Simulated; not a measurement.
# Ag2Cd4Ga2S8, r2SCAN: a self-consistent calculation at fixed positions

Program: an electronic-structure code (development build), plane waves with its own PAW datasets. The cell is a slab in vacuum. It was generated, and needn't be a real material.

## Input

Lengths are in Å, energies in eV and positions fractional. Keys for the starting density, mixing and convergence are left out.

```yaml
crystal:
  lattice:
    - [8.280666, 0.0, 0.0]
    - [-0.140739, -9.766365, 0.0]
    - [0.0, 0.0, 14.15117]
  atoms:
    - { symbol: Ag, position: [0.009723, 0.959066, 0.26505] }
    - { symbol: Ag, position: [0.506817, 0.377961, 0.203728] }
    - { symbol: Cd, position: [0.253191, 0.70395, 0.087238] }
    - { symbol: Cd, position: [0.249461, 0.127166, 0.043097] }
    - { symbol: Cd, position: [0.743965, 0.697315, 0.09207] }
    - { symbol: Cd, position: [0.753331, 0.116184, 0.03503] }
    - { symbol: Ga, position: [0.515978, 0.967369, 0.257008] }
    - { symbol: Ga, position: [0.003853, 0.384264, 0.201628] }
    - { symbol: S, position: [0.273438, 0.831997, 0.245288] }
    - { symbol: S, position: [0.238956, 0.407601, 0.307324] }
    - { symbol: S, position: [0.744875, 0.817143, 0.248208] }
    - { symbol: S, position: [0.771651, 0.405397, 0.308913] }
    - { symbol: S, position: [0.992015, 0.54606, 0.085107] }
    - { symbol: S, position: [0.514752, 0.137038, 0.143794] }
    - { symbol: S, position: [0.493534, 0.553103, 0.069564] }
    - { symbol: S, position: [0.010171, 0.160394, 0.133621] }
kpoints:
  mp_grid: { grid: [2, 2, 1], shift: [0.5, 0.0, 0.0] }
magnetization:
  spin_polarized: false
scf:
  occupations: { method: fermi_dirac, width: 0.0569 }
  lower_state_search: "off"
hamiltonian:
  pseudopotentials: { kind: paw }
  xc: r2scan
basis:
  ecutwfc: 500
```

## Result

- Free energy: -63106.9602 eV per cell, -3944.1850 eV per atom (its zero depends on the PAW datasets)
- Energy extrapolated to zero smearing: -63106.8815 eV per cell
- Valence electrons: 192
- k-points at the start of the run: 2
- Spin: not polarised

Electrons near each atom are the smooth valence density's integral over a sphere (radii in Å: Ag 1.40, Cd 1.40, Ga 1.40, S 1.32). The spheres may overlap, only waves up to 11 Å⁻¹ are summed, and the values aren't ionic charges.

| Atom | Electrons |
|---|---|
| Ag 1 | 17.92 |
| Ag 2 | 17.95 |
| Cd 3 | 18.61 |
| Cd 4 | 18.61 |
| Cd 5 | 18.66 |
| Cd 6 | 18.59 |
| Ga 7 | 11.86 |
| Ga 8 | 11.98 |
| S 9 | 5.23 |
| S 10 | 5.05 |
| S 11 | 5.22 |
| S 12 | 5.06 |
| S 13 | 5.31 |
| S 14 | 5.34 |
| S 15 | 5.25 |
| S 16 | 5.34 |

Long-wave Fourier components of the smooth valence density, as the integral over the cell of the density times exp(-iG·r), in electrons:

| h k l | d, Å | Re | Im |
|---|---|---|---|
| 0 0 1 | 14.151 | 91.2 | -128 |
| 0 1 0 | 9.766 | 14.3 | -5.46 |
| 1 0 0 | 8.280 | -0.44 | 0.82 |
| 0 1 1 | 8.038 | 5.33 | -6.59 |
| 0 1 -1 | 8.038 | 7.05 | 3.19 |
| 1 0 1 | 7.146 | -3.29 | 0.04 |
| 1 0 -1 | 7.146 | -3.84 | 0.20 |
| 0 0 2 | 7.076 | -19.6 | -74.6 |
| 1 -1 0 | 6.361 | 8.01 | -2.97 |
| 1 1 0 | 6.271 | 7.14 | 2.41 |
| 1 -1 1 | 5.802 | -4.40 | -6.15 |
| 1 -1 -1 | 5.802 | 5.89 | 8.93 |
| 1 1 1 | 5.733 | 3.02 | -6.10 |
| 1 1 -1 | 5.733 | -1.84 | 5.17 |

This state isn't known to be the ground state.
